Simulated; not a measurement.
# Mo7Ga4Zn3, PBE: a self-consistent calculation at fixed positions

Program: an electronic-structure code (development build), plane waves with its own PAW datasets. The cell is a known structure type with other elements put in, then strained and with its atoms displaced. It was generated, and needn't be a real material.

## Input

Lengths are in Å, energies in eV and positions fractional. Keys for the starting density, mixing and convergence are left out.

```yaml
crystal:
  lattice:
    - [5.703286, 3.445442, 1.683667]
    - [-5.734457, 3.424527, 1.826171]
    - [-0.033698, -6.916243, 1.842936]
  atoms:
    - { symbol: Mo, position: [0.557096, 0.570961, 0.553687] }
    - { symbol: Ga, position: [0.457906, 0.611743, 0.874646] }
    - { symbol: Ga, position: [0.828608, 0.430822, 0.602922] }
    - { symbol: Ga, position: [0.660166, 0.898761, 0.484167] }
    - { symbol: Ga, position: [0.038034, 0.015708, 0.011288] }
    - { symbol: Mo, position: [0.869521, 0.612944, 0.055431] }
    - { symbol: Mo, position: [0.010576, 0.826599, 0.589053] }
    - { symbol: Mo, position: [0.590312, 0.00442, 0.84346] }
    - { symbol: Zn, position: [0.566733, 0.383772, 0.091614] }
    - { symbol: Zn, position: [0.088938, 0.531007, 0.356494] }
    - { symbol: Zn, position: [0.357563, 0.087591, 0.489579] }
    - { symbol: Mo, position: [0.160874, 0.380548, 0.97593] }
    - { symbol: Mo, position: [0.975645, 0.160391, 0.379407] }
    - { symbol: Mo, position: [0.392415, 0.991501, 0.141636] }
kpoints:
  mp_grid: { grid: [4, 4, 4], shift: [0.0, 0.0, 0.5] }
magnetization:
  spin_polarized: false
scf:
  occupations: { method: fermi_dirac }
  lower_state_search: "off"
hamiltonian:
  pseudopotentials: { kind: paw }
  xc: pbe
basis:
  ecutwfc: 420
```

## Result

- Free energy: -59774.2518 eV per cell, -4269.5894 eV per atom (its zero depends on the PAW datasets)
- Energy extrapolated to zero smearing: -59774.0565 eV per cell
- Valence electrons: 186
- k-points at the start of the run: 32
- Spin: not polarised

Electrons near each atom are the smooth valence density's integral over a sphere (radii in Å: Mo 1.40, Ga 1.40, Zn 1.40). The spheres may overlap, only waves up to 11 Å⁻¹ are summed, and the values aren't ionic charges.

| Atom | Electrons |
|---|---|
| Mo 1 | 12.96 |
| Ga 2 | 12.49 |
| Ga 3 | 12.63 |
| Ga 4 | 12.53 |
| Ga 5 | 12.82 |
| Mo 6 | 12.78 |
| Mo 7 | 12.79 |
| Mo 8 | 12.69 |
| Zn 9 | 11.95 |
| Zn 10 | 11.92 |
| Zn 11 | 11.70 |
| Mo 12 | 12.61 |
| Mo 13 | 12.61 |
| Mo 14 | 12.79 |

Long-wave Fourier components of the smooth valence density, as its integral over the cell times exp(-iG·r), in electrons:

| h k l | d, Å | Re | Im |
|---|---|---|---|
| 1 0 -1 | 5.916 | 4.55 | -0.14 |
| 0 1 -1 | 5.899 | 6.83 | -2.60 |
| 1 -1 0 | 5.718 | 5.84 | -4.07 |
| 0 0 1 | 4.787 | -2.49 | -1.24 |
| 0 1 0 | 4.744 | -0.96 | 2.89 |
| 1 0 0 | 4.663 | -0.72 | 6.82 |
| 1 -1 -1 | 3.713 | 13.7 | -6.44 |
| 1 1 -1 | 3.689 | 6.44 | -4.05 |
| 1 -1 1 | 3.629 | 0.51 | 4.51 |
| 1 1 -2 | 3.450 | 4.74 | 1.42 |
| 2 -1 -1 | 3.341 | 2.57 | -5.60 |
| 1 -2 1 | 3.332 | -0.84 | 0.23 |
| 1 0 -2 | 3.187 | -8.63 | 1.88 |
| 0 1 -2 | 3.157 | -2.07 | -6.63 |

This state isn't known to be the ground state.
